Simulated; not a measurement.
# Cl2NiLi, PBE: a self-consistent calculation at fixed positions

Program: an electronic-structure code (development build), plane waves with its own PAW datasets. The cell is a known structure type with other elements put in, at an estimated volume. It was generated, and needn't be a real material.

## Input

Lengths are in Å, energies in eV and positions fractional. Keys for the starting density, mixing and convergence are left out.

```yaml
crystal:
  lattice:
    - [1.76445943, 3.05612641, 0.0]
    - [-1.76445943, 3.05612641, 0.0]
    - [0.0, -2.03741694, 5.87233784]
  atoms:
    - { symbol: Cl, position: [0.2268, 0.2268, 0.6804] }
    - { symbol: Cl, position: [0.7732, 0.7732, 0.3196] }
    - { symbol: Ni, position: [0.0, 0.0, 0.0], spin: 2, spin_axis: [1.0, 0.0, 0.0] }
    - { symbol: Li, position: [0.5, 0.5, 0.5] }
kpoints:
  mp_grid: { grid: [6, 6, 3], shift: [0.0, 0.0, 0.5] }
magnetization:
  noncollinear: true
  spin_orbit: false
  spin_spiral: { q: [0.0, 0.0, 0.0] }
scf:
  occupations: { method: fermi_dirac }
hamiltonian:
  pseudopotentials: { kind: paw }
  xc: pbe
basis:
  ecutwfc: 420
```

## Result

- Free energy: -8205.4436 eV per cell, -2051.3609 eV per atom (its zero depends on the PAW datasets)
- Energy extrapolated to zero smearing: -8205.3850 eV per cell
- Valence electrons: 35
- k-points at the start of the run: 34
- Spin: spinor wavefunctions

Electrons near each atom are the smooth valence density's integral over a sphere (radii in Å: Cl 1.28, Ni 1.38, Li 1.40). The spheres may overlap, only waves up to 11 Å⁻¹ are summed, and the values aren't ionic charges. The spin moments are the program's own, under a smooth weight round each atom that overlaps its neighbours', so an atom can show some of a neighbour's spin and they needn't add up to the total. Each is in the spiral's frame at its atom.

| Atom | Electrons | Spin moment (x, y, z), μB |
|---|---|---|
| Cl 1 | 6.28 | 0.03, 0.00, 0.00 |
| Cl 2 | 6.28 | 0.03, 0.00, 0.00 |
| Ni 3 | 16.90 | 0.90, 0.00, 0.00 |
| Li 4 | 3.52 | 0.01, 0.00, 0.00 |

Long-wave Fourier components of the smooth valence density, as its integral over the cell times exp(-iG·r), in electrons:

| h k l | d, Å | Re | Im |
|---|---|---|---|
| 0 0 1 | 5.872 | 9.02 | 0.00 |
| 0 1 0 | 3.011 | 12.8 | 0.00 |
| 1 0 0 | 3.011 | 12.8 | 0.00 |
| 1 1 -1 | 3.011 | 12.8 | 0.00 |
| 0 0 2 | 2.936 | 10.9 | 0.00 |
| 0 1 -1 | 2.887 | 8.80 | 0.00 |
| 1 0 -1 | 2.887 | 8.80 | 0.00 |
| 1 1 0 | 2.887 | 8.80 | 0.00 |
| 0 1 1 | 2.511 | 18.4 | 0.00 |
| 1 0 1 | 2.511 | 18.4 | 0.00 |
| 1 1 -2 | 2.511 | 18.4 | 0.00 |
| 0 1 -2 | 2.309 | 13.1 | 0.00 |
| 1 0 -2 | 2.309 | 13.1 | 0.00 |
| 1 1 1 | 2.309 | 13.1 | 0.00 |

This state isn't known to be the ground state.
